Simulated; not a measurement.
# TlO3H3, a composed functional: a self-consistent calculation at fixed positions

Program: an electronic-structure code (development build), plane waves with its own PAW datasets. The system is an isolated atom, molecule or cluster in a periodic box.

## Input

Lengths are in Å, energies in eV and positions fractional. Keys for the starting density, mixing and convergence are left out.

```yaml
crystal:
  lattice:
    - [11.417145, 0.0, 0.0]
    - [0.0, 10.195119, 0.0]
    - [0.0, 0.0, 10.512583]
  atoms:
    - { symbol: Tl, position: [0.503843746, 0.504758276, 0.490014538] }
    - { symbol: O, position: [0.666443012, 0.530682475, 0.461342123] }
    - { symbol: O, position: [0.505130831, 0.618859196, 0.637741876] }
    - { symbol: O, position: [0.333556988, 0.465075994, 0.518591712] }
    - { symbol: H, position: [0.500972282, 0.385897852, 0.362258124] }
    - { symbol: H, position: [0.539349505, 0.373538417, 0.595834427] }
    - { symbol: H, position: [0.465391091, 0.626461583, 0.385637081] }
kpoints:
  mp_grid: { grid: [1, 1, 1], shift: [0, 0, 0] }
magnetization:
  spin_polarized: false
scf:
  occupations: { method: fermi_dirac }
hamiltonian:
  pseudopotentials: { kind: paw }
  xc:
    exchange: pbe
    correlation: pbe
    exx: [{ coeff: 0.345, omega: 0.515 }, { coeff: 0.085 }]
basis:
  ecutwfc: 420
```

## Result

- Free energy: -13174.7698 eV per cell, -1882.1100 eV per atom (its zero depends on the PAW datasets)
- Valence electrons: 34
- k-points at the start of the run: 1
- Spin: not polarised

Electrons near each atom are the smooth valence density's integral over a sphere (radii in Å: Tl 1.40, O 0.95, H 0.66). The spheres may overlap, only waves up to 11 Å⁻¹ are summed, and the values aren't ionic charges.

| Atom | Electrons |
|---|---|
| Tl 1 | 12.17 |
| O 2 | 5.44 |
| O 3 | 5.37 |
| O 4 | 5.35 |
| H 5 | 0.51 |
| H 6 | 0.51 |
| H 7 | 0.55 |

Long-wave Fourier components of the smooth valence density, as its integral over the cell times exp(-iG·r), in electrons:

| h k l | d, Å | Re | Im |
|---|---|---|---|
| 1 0 0 | 11.417 | -26.6 | 0.53 |
| 0 0 1 | 10.513 | -29.6 | 2.38 |
| 0 1 0 | 10.195 | -30.0 | 3.76 |
| 1 0 1 | 7.734 | 24.2 | -3.02 |
| 1 0 -1 | 7.734 | 21.2 | 2.36 |
| 1 1 0 | 7.604 | 21.1 | -4.19 |
| 1 -1 0 | 7.604 | 25.0 | 3.25 |
| 0 1 1 | 7.319 | 24.2 | -3.64 |
| 0 1 -1 | 7.319 | 28.8 | -1.03 |
| 1 1 1 | 6.162 | -17.3 | 4.28 |
| 1 1 -1 | 6.162 | -19.2 | 1.03 |
| 1 -1 1 | 6.162 | -25.9 | -0.42 |
| 1 -1 -1 | 6.162 | -18.0 | -3.68 |
| 2 0 0 | 5.709 | 12.4 | -0.92 |

A later search on this cell and these settings reached a state 46 meV per atom lower, so the state above isn't the ground state.
